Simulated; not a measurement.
# Ta2K4S8Cd2, a composed functional: a self-consistent calculation at fixed positions

Program: an electronic-structure code (development build), plane waves with its own PAW datasets. The cell is a slab in vacuum. It was generated, and needn't be a real material.

## Input

Lengths are in Å, energies in eV and positions fractional. Keys for the starting density, mixing and convergence are left out.

```yaml
crystal:
  lattice:
    - [5.888245, 0.0, 0.0]
    - [-2.643874, 11.426969, 0.0]
    - [0.0, 0.0, 18.493682]
  atoms:
    - { symbol: Ta, position: [0.131067, 0.761593, 0.220754] }
    - { symbol: Ta, position: [0.571886, 0.250753, 0.032703] }
    - { symbol: K, position: [0.302649, 0.12929, 0.224377] }
    - { symbol: K, position: [0.947918, 0.408951, 0.219642] }
    - { symbol: K, position: [0.400661, 0.893145, 0.037851] }
    - { symbol: K, position: [0.767354, 0.614952, 0.042841] }
    - { symbol: S, position: [0.872097, 0.161425, 0.325283] }
    - { symbol: S, position: [0.75113, 0.142673, 0.114992] }
    - { symbol: S, position: [0.455591, 0.380312, 0.118529] }
    - { symbol: S, position: [0.421423, 0.39406, 0.328091] }
    - { symbol: S, position: [0.426047, 0.89422, 0.294163] }
    - { symbol: S, position: [0.94816, 0.882013, 0.147771] }
    - { symbol: S, position: [0.254954, 0.644193, 0.150208] }
    - { symbol: S, position: [0.872999, 0.655296, 0.298505] }
    - { symbol: Cd, position: [0.628845, 0.765253, 0.218464] }
    - { symbol: Cd, position: [0.065025, 0.258515, 0.037318] }
kpoints:
  mp_grid: { grid: [3, 2, 1], shift: [0.0, 0.0, 0.0] }
magnetization:
  spin_polarized: false
scf:
  occupations: { method: fermi_dirac }
  lower_state_search: "off"
hamiltonian:
  pseudopotentials: { kind: paw }
  xc: { exchange: b88, correlation: pbe }
basis:
  ecutwfc: 420
```

## Result

- Free energy: -49899.9428 eV per cell, -3118.7464 eV per atom (its zero depends on the PAW datasets)
- Energy extrapolated to zero smearing: -49899.6474 eV per cell
- Valence electrons: 150
- k-points at the start of the run: 4
- Spin: not polarised

Electrons near each atom are the smooth valence density's integral over a sphere (radii in Å: Ta 1.40, K 1.40, S 1.32, Cd 1.40). The spheres may overlap, only waves up to 11 Å⁻¹ are summed, and the values aren't ionic charges.

| Atom | Electrons |
|---|---|
| Ta 1 | 11.57 |
| Ta 2 | 11.02 |
| K 3 | 7.82 |
| K 4 | 7.81 |
| K 5 | 7.79 |
| K 6 | 7.80 |
| S 7 | 4.90 |
| S 8 | 5.32 |
| S 9 | 5.25 |
| S 10 | 4.88 |
| S 11 | 5.21 |
| S 12 | 5.39 |
| S 13 | 5.56 |
| S 14 | 5.34 |
| Cd 15 | 18.85 |
| Cd 16 | 18.76 |

Long-wave Fourier components of the smooth valence density, as its integral over the cell times exp(-iG·r), in electrons:

| h k l | d, Å | Re | Im |
|---|---|---|---|
| 0 0 1 | 18.494 | 64.3 | -100 |
| 0 1 0 | 11.427 | 0.51 | -0.76 |
| 0 1 1 | 9.721 | 17.2 | -17.0 |
| 0 1 -1 | 9.721 | -17.3 | -14.8 |
| 0 0 2 | 9.247 | -19.6 | -44.9 |
| 0 1 2 | 7.188 | -0.46 | -41.6 |
| 0 1 -2 | 7.188 | -4.20 | -40.9 |
| 0 0 3 | 6.165 | 12.2 | 4.68 |
| 1 0 0 | 5.737 | -0.66 | 3.64 |
| 0 2 0 | 5.713 | -53.5 | 6.99 |
| 1 -1 0 | 5.664 | 0.52 | 4.78 |
| 1 0 1 | 5.479 | 4.28 | 1.79 |
| 1 0 -1 | 5.479 | -1.05 | -0.68 |
| 0 2 1 | 5.459 | -24.4 | 35.0 |

This state isn't known to be the ground state.
